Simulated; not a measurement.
# Li6As2O8, a composed functional: a self-consistent calculation at fixed positions

Program: an electronic-structure code (development build), plane waves with its own PAW datasets. The cell is a known structure type with other elements put in, at an estimated volume. It was generated, and needn't be a real material.

## Input

Lengths are in Å, energies in eV and positions fractional. Keys for the starting density, mixing and convergence are left out.

```yaml
crystal:
  lattice:
    - [6.222099, 0.0, 0.0]
    - [0.0, 5.331164, 0.0]
    - [0.0, 0.0, 4.940438]
  atoms:
    - { symbol: Li, position: [0.2481, 0.3277, 0.986] }
    - { symbol: Li, position: [0.2519, 0.6723, 0.486] }
    - { symbol: Li, position: [0.7519, 0.3277, 0.986] }
    - { symbol: Li, position: [0.7481, 0.6723, 0.486] }
    - { symbol: Li, position: [0.5, 0.8428, 0.9893] }
    - { symbol: Li, position: [0.0, 0.1572, 0.4893] }
    - { symbol: As, position: [0.0, 0.8243, 0.0] }
    - { symbol: As, position: [0.5, 0.1757, 0.5] }
    - { symbol: O, position: [0.20777, 0.68676, 0.8961] }
    - { symbol: O, position: [0.29223, 0.31324, 0.3961] }
    - { symbol: O, position: [0.79223, 0.68676, 0.8961] }
    - { symbol: O, position: [0.70777, 0.31324, 0.3961] }
    - { symbol: O, position: [0.0, 0.1052, 0.9004] }
    - { symbol: O, position: [0.5, 0.8948, 0.4004] }
    - { symbol: O, position: [0.5, 0.1814, 0.8172] }
    - { symbol: O, position: [0.0, 0.8186, 0.3172] }
kpoints:
  mp_grid: { grid: [3, 4, 4], shift: [0.0, 0.5, 0.0] }
magnetization:
  spin_polarized: false
scf:
  occupations: { method: fermi_dirac, width: 0.019 }
  lower_state_search: "off"
hamiltonian:
  pseudopotentials: { kind: paw }
  xc: { exchange: { b88: 0.46, pbe: 0.54 }, correlation: pbe }
total_charge: -1
basis:
  ecutwfc: 420
```

## Result

- Free energy: -15492.3083 eV per cell, -968.2693 eV per atom (its zero depends on the PAW datasets)
- Energy extrapolated to zero smearing: -15492.3071 eV per cell
- Valence electrons: 97
- k-points at the start of the run: 12
- Spin: not polarised

Electrons near each atom are the smooth valence density's integral over a sphere (radii in Å: Li 1.40, As 1.40, O 0.95). The spheres may overlap, only waves up to 11 Å⁻¹ are summed, and the values aren't ionic charges.

| Atom | Electrons |
|---|---|
| Li 1 | 3.58 |
| Li 2 | 3.58 |
| Li 3 | 3.58 |
| Li 4 | 3.58 |
| Li 5 | 3.34 |
| Li 6 | 3.34 |
| As 7 | 19.02 |
| As 8 | 19.02 |
| O 9 | 5.99 |
| O 10 | 5.99 |
| O 11 | 5.99 |
| O 12 | 5.99 |
| O 13 | 5.99 |
| O 14 | 5.99 |
| O 15 | 6.02 |
| O 16 | 6.02 |

Long-wave Fourier components of the smooth valence density, as its integral over the cell times exp(-iG·r), in electrons:

| h k l | d, Å | Re | Im |
|---|---|---|---|
| 0 1 0 | 5.331 | 14.3 | 0.00 |
| 1 1 0 | 4.048 | 0.00 | 24.9 |
| 1 -1 0 | 4.048 | 0.00 | -24.9 |
| 1 0 1 | 3.869 | 26.7 | -0.37 |
| 1 0 -1 | 3.869 | 26.7 | 0.37 |
| 0 1 1 | 3.624 | 1.12 | 21.6 |
| 0 1 -1 | 3.624 | -1.12 | 21.6 |
| 1 1 1 | 3.131 | 9.78 | -0.57 |
| 1 1 -1 | 3.131 | 9.78 | 0.57 |
| 1 -1 1 | 3.131 | 9.78 | -0.57 |
| 1 -1 -1 | 3.131 | 9.78 | 0.57 |
| 2 0 0 | 3.111 | 18.7 | 0.00 |
| 2 1 0 | 2.687 | 29.4 | 0.00 |
| 2 -1 0 | 2.687 | 29.4 | 0.00 |

This state isn't known to be the ground state.
